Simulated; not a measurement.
# Yb3Tl4, a composed functional: a self-consistent calculation at fixed positions

Program: an electronic-structure code (development build), plane waves with its own PAW datasets. The system is an isolated atom, molecule or cluster in a periodic box.

## Input

Lengths are in Å, energies in eV and positions fractional. Keys for the starting density, mixing and convergence are left out.

```yaml
crystal:
  lattice:
    - [15.135951, 0.0, 0.0]
    - [0.0, 15.135951, 0.0]
    - [0.0, 0.0, 15.135951]
  atoms:
    - { symbol: Yb, position: [0.64229619, 0.326183391, 0.414550179] }
    - { symbol: Tl, position: [0.549320459, 0.326183391, 0.615574285] }
    - { symbol: Yb, position: [0.5, 0.5, 0.5] }
    - { symbol: Yb, position: [0.64229619, 0.673816609, 0.414550179] }
    - { symbol: Tl, position: [0.289483521, 0.5, 0.471495132] }
    - { symbol: Tl, position: [0.527516627, 0.5, 0.291655325] }
    - { symbol: Tl, position: [0.549320459, 0.673816609, 0.615574285] }
kpoints:
  mp_grid: { grid: [1, 1, 1], shift: [0.0, 0.0, 0.0] }
magnetization:
  spin_polarized: false
scf:
  occupations: { method: gaussian, width: 0.0177 }
  lower_state_search: "off"
hamiltonian:
  pseudopotentials: { kind: paw }
  xc: { exchange: { rpw86: 0.2, slater: 0.8 }, correlation: pbesol }
basis:
  ecutwfc: 420
```

## Result

- Free energy: -85345.6080 eV per cell, -12192.2297 eV per atom (its zero depends on the PAW datasets)
- Energy extrapolated to zero smearing: -85345.5997 eV per cell
- Valence electrons: 124
- k-points at the start of the run: 1
- Spin: not polarised

Electrons near each atom are the smooth valence density's integral over a sphere (radii in Å: Yb 1.40, Tl 1.40). The spheres may overlap, only waves up to 11 Å⁻¹ are summed, and the values aren't ionic charges.

| Atom | Electrons |
|---|---|
| Yb 1 | 21.96 |
| Tl 2 | 11.19 |
| Yb 3 | 22.01 |
| Yb 4 | 21.96 |
| Tl 5 | 11.15 |
| Tl 6 | 11.19 |
| Tl 7 | 11.19 |

Long-wave Fourier components of the smooth valence density, as its integral over the cell times exp(-iG·r), in electrons:

| h k l | d, Å | Re | Im |
|---|---|---|---|
| 0 0 1 | 15.136 | -98.5 | -21.6 |
| 0 1 0 | 15.136 | -82.2 | 0.00 |
| 1 0 0 | 15.136 | -92.7 | 34.0 |
| 0 1 1 | 10.703 | 65.1 | 17.4 |
| 0 1 -1 | 10.703 | 65.1 | -17.4 |
| 1 0 1 | 10.703 | 84.7 | -13.7 |
| 1 0 -1 | 10.703 | 58.4 | -36.7 |
| 1 1 0 | 10.703 | 62.4 | -10.3 |
| 1 -1 0 | 10.703 | 62.4 | -10.3 |
| 1 1 1 | 8.739 | -53.7 | -5.91 |
| 1 1 -1 | 8.739 | -41.7 | 17.3 |
| 1 -1 1 | 8.739 | -53.7 | -5.91 |
| 1 -1 -1 | 8.739 | -41.7 | 17.3 |
| 0 0 2 | 7.568 | 46.9 | 25.7 |

This state isn't known to be the ground state.
